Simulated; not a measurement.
# K4Bi2Cd2, r2SCAN: a self-consistent calculation at fixed positions

Program: an electronic-structure code (development build), plane waves with its own PAW datasets. The cell is disordered. It was generated, and needn't be a real material.

## Input

Lengths are in Å, energies in eV and positions fractional. Keys for the starting density, mixing and convergence are left out.

```yaml
crystal:
  lattice:
    - [6.442257, 0.992749, -0.10238]
    - [0.608056, 7.916007, 0.223477]
    - [-0.433347, -0.083181, 6.953455]
  atoms:
    - { symbol: K, position: [0.085853, 0.566779, 0.165665] }
    - { symbol: K, position: [0.859018, 0.204716, 0.922279] }
    - { symbol: K, position: [0.768176, 0.020966, 0.420038] }
    - { symbol: K, position: [0.626637, 0.520637, 0.476032] }
    - { symbol: Bi, position: [0.184392, 0.782894, 0.743497] }
    - { symbol: Bi, position: [0.354889, 0.159489, 0.725229] }
    - { symbol: Cd, position: [0.596574, 0.834455, 0.98831] }
    - { symbol: Cd, position: [0.288986, 0.917774, 0.316587] }
kpoints:
  mp_grid: { grid: [3, 3, 3], shift: [0.0, 0.5, 0.5] }
magnetization:
  spin_polarized: false
scf:
  occupations: { method: methfessel_paxton, width: 0.0833 }
  lower_state_search: "off"
hamiltonian:
  pseudopotentials: { kind: paw }
  xc: r2scan
basis:
  ecutwfc: 500
```

## Result

- Free energy: -47529.0597 eV per cell, -5941.1325 eV per atom (its zero depends on the PAW datasets)
- Energy extrapolated to zero smearing: -47529.0584 eV per cell
- Valence electrons: 106
- k-points at the start of the run: 14
- Spin: not polarised

Electrons near each atom are the smooth valence density's integral over a sphere (radii in Å: K 1.40, Bi 1.40, Cd 1.40). The spheres may overlap, only waves up to 11 Å⁻¹ are summed, and the values aren't ionic charges.

| Atom | Electrons |
|---|---|
| K 1 | 7.82 |
| K 2 | 7.83 |
| K 3 | 7.85 |
| K 4 | 7.81 |
| Bi 5 | 12.79 |
| Bi 6 | 12.81 |
| Cd 7 | 18.64 |
| Cd 8 | 18.65 |

Long-wave Fourier components of the smooth valence density, as its integral over the cell times exp(-iG·r), in electrons:

| h k l | d, Å | Re | Im |
|---|---|---|---|
| 0 1 0 | 7.732 | 30.9 | 22.9 |
| 0 0 1 | 6.942 | 4.68 | 2.97 |
| 1 0 0 | 6.327 | -15.2 | -14.5 |
| 1 1 0 | 5.559 | -3.02 | -16.2 |
| 0 1 1 | 5.245 | 11.3 | 7.72 |
| 0 1 -1 | 5.090 | -9.65 | 8.24 |
| 1 0 -1 | 4.884 | -2.85 | 12.7 |
| 1 0 1 | 4.493 | 1.30 | 8.07 |
| 1 1 -1 | 4.453 | -8.12 | -0.33 |
| 1 -1 0 | 4.426 | -20.1 | -3.42 |
| 1 1 1 | 4.233 | -26.0 | -1.06 |
| 1 -1 -1 | 3.867 | -9.36 | 16.8 |
| 0 2 0 | 3.866 | -2.51 | 10.7 |
| 1 2 0 | 3.696 | 4.61 | -8.34 |

This state isn't known to be the ground state.
